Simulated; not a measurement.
# Cl8Pa2, B3LYP: a self-consistent calculation at fixed positions

Program: an electronic-structure code (development build), plane waves with its own PAW datasets. The cell is a known structure type with other elements put in, at an estimated volume. It was generated, and needn't be a real material.

## Input

Lengths are in Å, energies in eV and positions fractional. Keys for the starting density, mixing and convergence are left out.

```yaml
crystal:
  lattice:
    - [-4.185251, 4.185251, 3.77403]
    - [4.185251, -4.185251, 3.77403]
    - [4.185251, 4.185251, -3.77403]
  atoms:
    - { symbol: Cl, position: [0.361, 0.804, 0.557] }
    - { symbol: Cl, position: [0.804, 0.747, 0.443] }
    - { symbol: Cl, position: [0.747, 0.804, 0.943] }
    - { symbol: Cl, position: [0.804, 0.361, 0.057] }
    - { symbol: Cl, position: [0.639, 0.196, 0.443] }
    - { symbol: Cl, position: [0.196, 0.639, 0.943] }
    - { symbol: Cl, position: [0.253, 0.196, 0.057] }
    - { symbol: Cl, position: [0.196, 0.253, 0.557] }
    - { symbol: Pa, position: [0.125, 0.875, 0.25] }
    - { symbol: Pa, position: [0.875, 0.125, 0.75] }
kpoints:
  mp_grid: { grid: [2, 2, 2], shift: [0, 0, 0] }
magnetization:
  spin_polarized: false
scf:
  occupations: { method: fermi_dirac }
hamiltonian:
  pseudopotentials: { kind: paw }
  xc: b3lyp
basis:
  ecutwfc: 420
```

## Result

The hybrid ran on the mesh above. Its free energy and density were then corrected to a 3×3×3 mesh, by adding the change that a BLYP run showed between the two meshes.

- Free energy: -36017.8591 eV per cell, -3601.7859 eV per atom (its zero depends on the PAW datasets)
- Valence electrons: 82
- k-points at the start of the run: 4
- Spin: not polarised

Electrons near each atom are the smooth valence density's integral over a sphere (radii in Å: Cl 1.28, Pa 1.40). The spheres may overlap, only waves up to 11 Å⁻¹ are summed, and the values aren't ionic charges.

| Atom | Electrons |
|---|---|
| Cl 1 | 6.30 |
| Cl 2 | 6.30 |
| Cl 3 | 6.30 |
| Cl 4 | 6.30 |
| Cl 5 | 6.30 |
| Cl 6 | 6.30 |
| Cl 7 | 6.30 |
| Cl 8 | 6.30 |
| Pa 9 | 9.58 |
| Pa 10 | 9.58 |

Long-wave Fourier components of the smooth valence density, as its integral over the cell times exp(-iG·r), in electrons:

| h k l | d, Å | Re | Im |
|---|---|---|---|
| 0 1 0 | 5.606 | 13.0 | 0.00 |
| 0 1 -1 | 5.606 | -13.0 | 0.00 |
| 1 0 0 | 5.606 | 13.0 | 0.00 |
| 1 0 -1 | 5.606 | 13.0 | 0.00 |
| 1 -1 1 | 4.185 | -19.0 | 0.00 |
| 1 -1 -1 | 4.185 | 19.0 | 0.00 |
| 0 1 1 | 3.354 | -1.60 | 0.00 |
| 0 1 -2 | 3.354 | 1.60 | 0.00 |
| 1 0 1 | 3.354 | 1.60 | 0.00 |
| 1 0 -2 | 3.354 | 1.60 | 0.00 |
| 1 -2 0 | 3.354 | 1.60 | 0.00 |
| 1 -2 1 | 3.354 | 1.60 | 0.00 |
| 2 -1 0 | 3.354 | 1.60 | 0.00 |
| 2 -1 -1 | 3.354 | -1.60 | 0.00 |

This state isn't known to be the ground state.
